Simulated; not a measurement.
# La2Si4Al2, r2SCAN: a self-consistent calculation at fixed positions

Program: an electronic-structure code (development build), plane waves with its own PAW datasets. The cell is strained, with displaced atoms. It was generated, and needn't be a real material.

## Input

Lengths are in Å, energies in eV and positions fractional. Keys for the starting density, mixing and convergence are left out.

```yaml
crystal:
  lattice:
    - [2.151366, 3.71203, -0.01425]
    - [-1.997164, 3.623001, 0.012736]
    - [-0.073556, -0.002383, 11.400535]
  atoms:
    - { symbol: La, position: [0.015842, 0.979727, 0.18482] }
    - { symbol: La, position: [0.973039, 0.035067, 0.814739] }
    - { symbol: Si, position: [0.29916, 0.303714, 0.963724] }
    - { symbol: Si, position: [0.695454, 0.70754, 0.011081] }
    - { symbol: Si, position: [0.344785, 0.380698, 0.362011] }
    - { symbol: Si, position: [0.674142, 0.673967, 0.6674] }
    - { symbol: Al, position: [0.35982, 0.315184, 0.593655] }
    - { symbol: Al, position: [0.66367, 0.608596, 0.429177] }
kpoints:
  mp_grid: { grid: [5, 5, 2], shift: [0.5, 0.5, 0.0] }
magnetization:
  spin_polarized: false
scf:
  occupations: { method: fermi_dirac, width: 0.0122 }
  lower_state_search: "off"
hamiltonian:
  pseudopotentials: { kind: paw }
  xc: r2scan
basis:
  ecutwfc: 500
```

## Result

- Free energy: -16168.8612 eV per cell, -2021.1076 eV per atom (its zero depends on the PAW datasets)
- Energy extrapolated to zero smearing: -16168.8603 eV per cell
- Valence electrons: 44
- k-points at the start of the run: 26
- Spin: not polarised

Electrons near each atom are the smooth valence density's integral over a sphere (radii in Å: La 1.40, Si 1.40, Al 1.40). The spheres may overlap, only waves up to 11 Å⁻¹ are summed, and the values aren't ionic charges.

| Atom | Electrons |
|---|---|
| La 1 | 8.22 |
| La 2 | 8.37 |
| Si 3 | 3.62 |
| Si 4 | 3.58 |
| Si 5 | 3.53 |
| Si 6 | 3.52 |
| Al 7 | 2.09 |
| Al 8 | 2.15 |

Long-wave Fourier components of the smooth valence density, as the integral over the cell of the density times exp(-iG·r), in electrons:

| h k l | d, Å | Re | Im |
|---|---|---|---|
| 0 0 1 | 11.400 | 6.45 | 1.33 |
| 0 0 2 | 5.700 | -5.57 | 0.98 |
| 0 0 3 | 3.800 | -3.90 | -0.33 |
| 1 0 0 | 3.676 | 6.59 | 0.56 |
| 1 1 0 | 3.665 | 6.06 | 0.19 |
| 0 1 0 | 3.545 | 6.11 | -0.32 |
| 1 0 -1 | 3.510 | 7.27 | 0.34 |
| 1 1 -1 | 3.489 | 0.71 | 0.67 |
| 1 1 1 | 3.489 | 4.13 | -1.30 |
| 1 0 1 | 3.487 | 2.39 | 0.10 |
| 0 1 1 | 3.395 | 5.43 | 0.24 |
| 0 1 -1 | 3.374 | 4.12 | -0.20 |
| 1 0 -2 | 3.106 | -7.44 | -0.15 |
| 1 1 -2 | 3.083 | -5.82 | -0.18 |

This state isn't known to be the ground state.
